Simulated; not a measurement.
# Ho4Ag2, PBE: a self-consistent calculation at fixed positions

Program: an electronic-structure code (development build), plane waves with its own PAW datasets. The cell is a known structure type with other elements put in, then strained and with its atoms displaced. It was generated, and needn't be a real material.

## Input

Lengths are in Å, energies in eV and positions fractional. Keys for the starting density, mixing and convergence are left out.

```yaml
crystal:
  lattice:
    - [-0.004166, -0.015909, 5.641278]
    - [3.691299, -3.721301, 2.828266]
    - [3.673242, 3.699078, -2.833677]
  atoms:
    - { symbol: Ho, position: [0.633447, 0.526253, 0.777601] }
    - { symbol: Ho, position: [0.139773, 0.197367, 0.445956] }
    - { symbol: Ho, position: [0.347129, 0.499181, 0.208458] }
    - { symbol: Ho, position: [0.847782, 0.814496, 0.490844] }
    - { symbol: Ag, position: [0.265693, 0.995441, 0.000627] }
    - { symbol: Ag, position: [0.706994, 0.060152, 0.04896] }
  symmetry: { detect: false, time_reversal: true }
kpoints:
  mp_grid: { grid: [4, 4, 4], shift: [0.5, 0.5, 0.0] }
magnetization:
  spin_polarized: true
scf:
  occupations: { method: fermi_dirac }
  lower_state_search: "off"
hamiltonian:
  pseudopotentials: { kind: paw }
  xc: pbe
basis:
  ecutwfc: 420
```

## Result

- Free energy: -60458.2957 eV per cell, -10076.3826 eV per atom (its zero depends on the PAW datasets)
- Energy extrapolated to zero smearing: -60458.0179 eV per cell
- Valence electrons: 122
- k-points at the start of the run: 32
- Spin: collinear
- Total spin moment of the cell: about 0.1 μB

Electrons near each atom are the smooth valence density's integral over a sphere (radii in Å: Ho 1.40, Ag 1.40). The spheres may overlap, only waves up to 11 Å⁻¹ are summed, and the values aren't ionic charges. The spin moments are the program's own, from other spheres that don't overlap.

| Atom | Electrons | Spin moment, μB |
|---|---|---|
| Ho 1 | 18.92 | 3.50 |
| Ho 2 | 18.96 | -3.50 |
| Ho 3 | 18.99 | -3.49 |
| Ho 4 | 18.93 | 3.51 |
| Ag 5 | 18.21 | 0.00 |
| Ag 6 | 18.26 | 0.00 |

Long-wave Fourier components of the smooth valence density, as its integral over the cell times exp(-iG·r), in electrons:

| h k l | d, Å | Re | Im |
|---|---|---|---|
| 0 1 0 | 5.237 | 9.28 | -3.28 |
| 0 0 1 | 5.206 | 5.34 | -11.7 |
| 1 1 -1 | 4.499 | -6.45 | -3.00 |
| 1 0 -1 | 4.482 | -5.14 | 0.50 |
| 1 0 0 | 4.475 | -6.18 | -0.98 |
| 1 1 0 | 4.475 | 1.69 | -0.44 |
| 0 1 -1 | 3.702 | 18.1 | 1.57 |
| 0 1 1 | 3.682 | 1.71 | -10.8 |
| 1 2 -1 | 2.864 | 45.4 | -8.71 |
| 1 1 -2 | 2.855 | -46.6 | 8.26 |
| 1 -1 0 | 2.853 | 33.8 | 2.08 |
| 1 2 0 | 2.853 | -32.9 | 0.75 |
| 1 -1 -1 | 2.850 | -51.6 | -3.37 |
| 1 0 -2 | 2.846 | 21.6 | -8.36 |

This state isn't known to be the ground state. An open f shell has many self-consistent states, and a run often ends in a higher one.
